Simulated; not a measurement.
# Ag2InLi, PBE0: a self-consistent calculation at fixed positions

Program: an electronic-structure code (development build), plane waves with its own PAW datasets. The cell matches entry 1509646 of the Crystallography Open Database, at 0.971 times its volume per atom.

## Input

Lengths are in Å, energies in eV and positions fractional. Keys for the starting density, mixing and convergence are left out.

```yaml
crystal:
  lattice:
    - [0.0, 3.252371, 3.252371]
    - [3.252371, 0.0, 3.252371]
    - [3.252371, 3.252371, 0.0]
  atoms:
    - { symbol: Ag, position: [0.25, 0.25, 0.25] }
    - { symbol: Ag, position: [0.75, 0.75, 0.75] }
    - { symbol: In, position: [0.0, 0.0, 0.0] }
    - { symbol: Li, position: [0.5, 0.5, 0.5] }
kpoints:
  mp_grid: { grid: [3, 3, 3], shift: [0, 0, 0] }
magnetization:
  spin_polarized: false
scf:
  occupations: { method: fermi_dirac }
hamiltonian:
  pseudopotentials: { kind: paw }
  xc: pbe0
basis:
  ecutwfc: 420
```

## Result

The hybrid ran on the mesh above. Its free energy and density were then corrected to a 5×5×5 mesh, by adding the change that a PBE run showed between the two meshes.

- Free energy: -20993.0879 eV per cell, -5248.2720 eV per atom (its zero depends on the PAW datasets)
- Valence electrons: 54
- k-points at the start of the run: 4
- Spin: not polarised

Electrons near each atom are the smooth valence density's integral over a sphere (radii in Å: Ag 1.40, In 1.40, Li 1.40). The spheres may overlap, only waves up to 11 Å⁻¹ are summed, and the values aren't ionic charges.

| Atom | Electrons |
|---|---|
| Ag 1 | 18.14 |
| Ag 2 | 18.14 |
| In 3 | 11.58 |
| Li 4 | 2.78 |

Long-wave Fourier components of the smooth valence density, as its integral over the cell times exp(-iG·r), in electrons:

| h k l | d, Å | Re | Im |
|---|---|---|---|
| 0 0 1 | 3.756 | 6.85 | 0.00 |
| 0 1 0 | 3.756 | 6.85 | 0.00 |
| 1 0 0 | 3.756 | 6.85 | 0.00 |
| 1 1 1 | 3.756 | 6.85 | 0.00 |
| 0 1 1 | 3.252 | -16.7 | 0.00 |
| 1 0 1 | 3.252 | -16.7 | 0.00 |
| 1 1 0 | 3.252 | -16.7 | 0.00 |
| 0 1 -1 | 2.300 | 27.1 | 0.00 |
| 1 0 -1 | 2.300 | 27.1 | 0.00 |
| 1 1 2 | 2.300 | 27.1 | 0.00 |
| 1 2 1 | 2.300 | 27.1 | 0.00 |
| 1 -1 0 | 2.300 | 27.1 | 0.00 |
| 2 1 1 | 2.300 | 27.1 | 0.00 |
| 1 1 -1 | 1.961 | 3.14 | 0.00 |

This state isn't known to be the ground state.
